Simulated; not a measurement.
# RuLu, PBEsol +U with spin-orbit coupling: a self-consistent calculation at fixed positions

Program: an electronic-structure code (development build), plane waves with its own PAW datasets. The cell is a known structure type with other elements put in, then strained and with its atoms displaced. It was generated, and needn't be a real material.

## Input

Lengths are in Å, energies in eV and positions fractional. Keys for the starting density, mixing and convergence are left out.

```yaml
crystal:
  lattice:
    - [3.560871, -0.033459, 0.000716]
    - [-0.033459, 3.29061, -0.008971]
    - [0.000728, -0.009116, 3.501355]
  atoms:
    - { symbol: Ru, position: [0.093814, 0.009807, 0.001955], spin: 2, spin_axis: [-0.8455, 0.43473, -0.31006] }
    - { symbol: Lu, position: [0.533263, 0.47684, 0.432218] }
kpoints:
  mp_grid: { grid: [5, 6, 5], shift: [0.5, 0.5, 0.5] }
magnetization:
  noncollinear: true
  spin_orbit: true
scf:
  occupations: { method: fermi_dirac }
hamiltonian:
  pseudopotentials: { kind: paw_fr }
  xc: pbesol
  hubbard:
    projectors: all-electron-ortho-atomic
    sites: [{ species: Ru, l: d, u: 4.77, j: 0.88 }]
basis:
  ecutwfc: 420
```

## Result

- Free energy: -20443.2991 eV per cell, -10221.6495 eV per atom (its zero depends on the PAW datasets)
- Energy extrapolated to zero smearing: -20443.2764 eV per cell
- Valence electrons: 41
- k-points at the start of the run: 150
- Spin: spinor wavefunctions
- Total spin moment of the cell: about (0.1, 0.1, -0.3) μB

Electrons near each atom are the smooth valence density's integral over a sphere (radii in Å: Ru 1.40, Lu 1.40). The spheres may overlap, only waves up to 11 Å⁻¹ are summed, and the values aren't ionic charges. The spin moments are the program's own, under a smooth weight round each atom that overlaps its neighbours', so an atom can show some of a neighbour's spin and they needn't add up to the total.

| Atom | Electrons | Spin moment (x, y, z), μB |
|---|---|---|
| Ru 1 | 15.09 | 0.15, 0.08, -0.36 |
| Lu 2 | 23.01 | -0.02, -0.01, 0.04 |

Eigenvalues of the Hubbard occupation matrices (spin and orbital together):

- Ru 1 4d: 0.10 0.40 0.80 0.81 0.84 0.89 0.89 0.90 0.90 0.92

Long-wave Fourier components of the smooth valence density, as the integral over the cell of the density times exp(-iG·r), in electrons:

| h k l | d, Å | Re | Im |
|---|---|---|---|
| 1 0 0 | 3.560 | -9.17 | -2.30 |
| 0 0 1 | 3.501 | -5.94 | -7.88 |
| 0 1 0 | 3.290 | -7.37 | -3.29 |
| 1 0 1 | 2.497 | 21.3 | -1.22 |
| 1 0 -1 | 2.496 | 18.9 | -13.4 |
| 1 -1 0 | 2.440 | 20.7 | -9.11 |
| 0 1 -1 | 2.404 | 21.8 | -4.46 |
| 1 1 0 | 2.393 | 20.7 | -5.50 |
| 0 1 1 | 2.391 | 19.9 | 7.38 |
| 1 -1 1 | 2.006 | -7.60 | -3.87 |
| 1 -1 -1 | 1.998 | -3.89 | 5.98 |
| 1 1 -1 | 1.979 | -6.41 | 2.45 |
| 1 1 1 | 1.972 | -7.20 | -7.80 |
| 2 0 0 | 1.780 | 11.8 | -8.67 |

This state isn't known to be the ground state.
